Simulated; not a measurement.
# Ga2CaAl2, a composed functional: a self-consistent calculation at fixed positions

Program: an electronic-structure code (development build), plane waves with its own PAW datasets. The cell is strained, with displaced atoms. It was generated, and needn't be a real material.

## Input

Lengths are in Å, energies in eV and positions fractional. Keys for the starting density, mixing and convergence are left out.

```yaml
crystal:
  lattice:
    - [0.018139, 4.133412, 0.004818]
    - [4.166096, 0.018139, -0.00186]
    - [2.094512, 2.069574, -5.360774]
  atoms:
    - { symbol: Ga, position: [0.426613, 0.426353, 0.224084] }
    - { symbol: Ga, position: [0.596489, 0.554167, 0.793404] }
    - { symbol: Ca, position: [0.989664, 0.032461, 0.004706] }
    - { symbol: Al, position: [0.747984, 0.260906, 0.460194] }
    - { symbol: Al, position: [0.282152, 0.751988, 0.473408] }
kpoints:
  mp_grid: { grid: [5, 5, 4], shift: [0.5, 0.0, 0.5] }
magnetization:
  spin_polarized: false
scf:
  occupations: { method: gaussian, width: 0.0525 }
  lower_state_search: "off"
hamiltonian:
  pseudopotentials: { kind: paw }
  xc: { exchange: { pbe: 0.24, b88: 0.76 }, correlation: lyp }
basis:
  ecutwfc: 420
```

## Result

- Free energy: -10482.9630 eV per cell, -2096.5926 eV per atom (its zero depends on the PAW datasets)
- Energy extrapolated to zero smearing: -10482.9617 eV per cell
- Valence electrons: 42
- k-points at the start of the run: 50
- Spin: not polarised

Electrons near each atom are the smooth valence density's integral over a sphere (radii in Å: Ga 1.40, Ca 1.40, Al 1.40). The spheres may overlap, only waves up to 11 Å⁻¹ are summed, and the values aren't ionic charges.

| Atom | Electrons |
|---|---|
| Ga 1 | 12.65 |
| Ga 2 | 12.30 |
| Ca 3 | 8.55 |
| Al 4 | 2.31 |
| Al 5 | 2.27 |

Long-wave Fourier components of the smooth valence density, as its integral over the cell times exp(-iG·r), in electrons:

| h k l | d, Å | Re | Im |
|---|---|---|---|
| 0 0 1 | 5.362 | 9.31 | -1.26 |
| 0 1 1 | 3.885 | -5.44 | -1.68 |
| 0 1 0 | 3.882 | -12.5 | -2.55 |
| 1 0 0 | 3.860 | -11.3 | 1.77 |
| 1 0 1 | 3.854 | -6.87 | 2.09 |
| 1 1 1 | 2.947 | 20.9 | -2.14 |
| 1 -1 0 | 2.921 | 22.0 | -0.86 |
| 0 1 2 | 2.714 | 16.6 | -1.87 |
| 0 1 -1 | 2.712 | 8.25 | -0.55 |
| 1 0 -1 | 2.707 | 10.5 | 0.34 |
| 1 0 2 | 2.701 | 14.6 | -1.78 |
| 0 0 2 | 2.681 | -9.94 | 1.65 |
| 1 1 0 | 2.584 | 15.2 | -0.81 |
| 1 1 2 | 2.582 | 1.84 | -0.45 |

This state isn't known to be the ground state.
